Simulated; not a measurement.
# Pd2S4, PBE: a self-consistent calculation at fixed positions

Program: an electronic-structure code (development build), plane waves with its own PAW datasets. The cell is a known structure type with other elements put in, at an estimated volume. It was generated, and needn't be a real material.

## Input

Lengths are in Å, energies in eV and positions fractional. Keys for the starting density, mixing and convergence are left out.

```yaml
crystal:
  lattice:
    - [-3.054448, 3.054448, 2.600174]
    - [3.054448, -3.054448, 2.600174]
    - [3.054448, 3.054448, -2.600174]
  atoms:
    - { symbol: Pd, position: [0.25, 0.25, 0.0] }
    - { symbol: Pd, position: [0.75, 0.75, 0.0] }
    - { symbol: S, position: [0.6636, 0.1636, 0.8272] }
    - { symbol: S, position: [0.1636, 0.3364, 0.5] }
    - { symbol: S, position: [0.3364, 0.8364, 0.1728] }
    - { symbol: S, position: [0.8364, 0.6636, 0.5] }
kpoints:
  mp_grid: { grid: [5, 5, 4], shift: [0.5, 0.5, 0.5] }
magnetization:
  spin_polarized: false
scf:
  occupations: { method: fermi_dirac, width: 0.0335 }
  lower_state_search: "off"
hamiltonian:
  pseudopotentials: { kind: paw }
  xc: pbe
basis:
  ecutwfc: 420
```

## Result

- Free energy: -17550.6635 eV per cell, -2925.1106 eV per atom (its zero depends on the PAW datasets)
- Energy extrapolated to zero smearing: -17550.6497 eV per cell
- Valence electrons: 60
- k-points at the start of the run: 30
- Spin: not polarised

Electrons near each atom are the smooth valence density's integral over a sphere (radii in Å: Pd 1.40, S 1.32). The spheres may overlap, only waves up to 11 Å⁻¹ are summed, and the values aren't ionic charges.

| Atom | Electrons |
|---|---|
| Pd 1 | 17.36 |
| Pd 2 | 17.36 |
| S 3 | 5.08 |
| S 4 | 5.08 |
| S 5 | 5.08 |
| S 6 | 5.08 |

Long-wave Fourier components of the smooth valence density, as its integral over the cell times exp(-iG·r), in electrons:

| h k l | d, Å | Re | Im |
|---|---|---|---|
| 0 0 1 | 4.320 | 24.4 | 0.00 |
| 1 -1 0 | 4.320 | 24.4 | 0.00 |
| 1 -1 1 | 3.054 | 18.7 | 0.00 |
| 1 -1 -1 | 3.054 | 18.7 | 0.00 |
| 1 1 -1 | 2.600 | -13.0 | 0.00 |
| 0 1 1 | 2.418 | 4.75 | 0.00 |
| 0 1 -2 | 2.418 | -4.75 | 0.00 |
| 1 0 1 | 2.418 | -4.75 | 0.00 |
| 1 0 -2 | 2.418 | 4.75 | 0.00 |
| 1 -2 0 | 2.418 | -4.75 | 0.00 |
| 1 -2 1 | 2.418 | 4.75 | 0.00 |
| 2 -1 0 | 2.418 | 4.75 | 0.00 |
| 2 -1 -1 | 2.418 | -4.75 | 0.00 |
| 0 2 -1 | 2.228 | -18.5 | 0.00 |

This state isn't known to be the ground state.
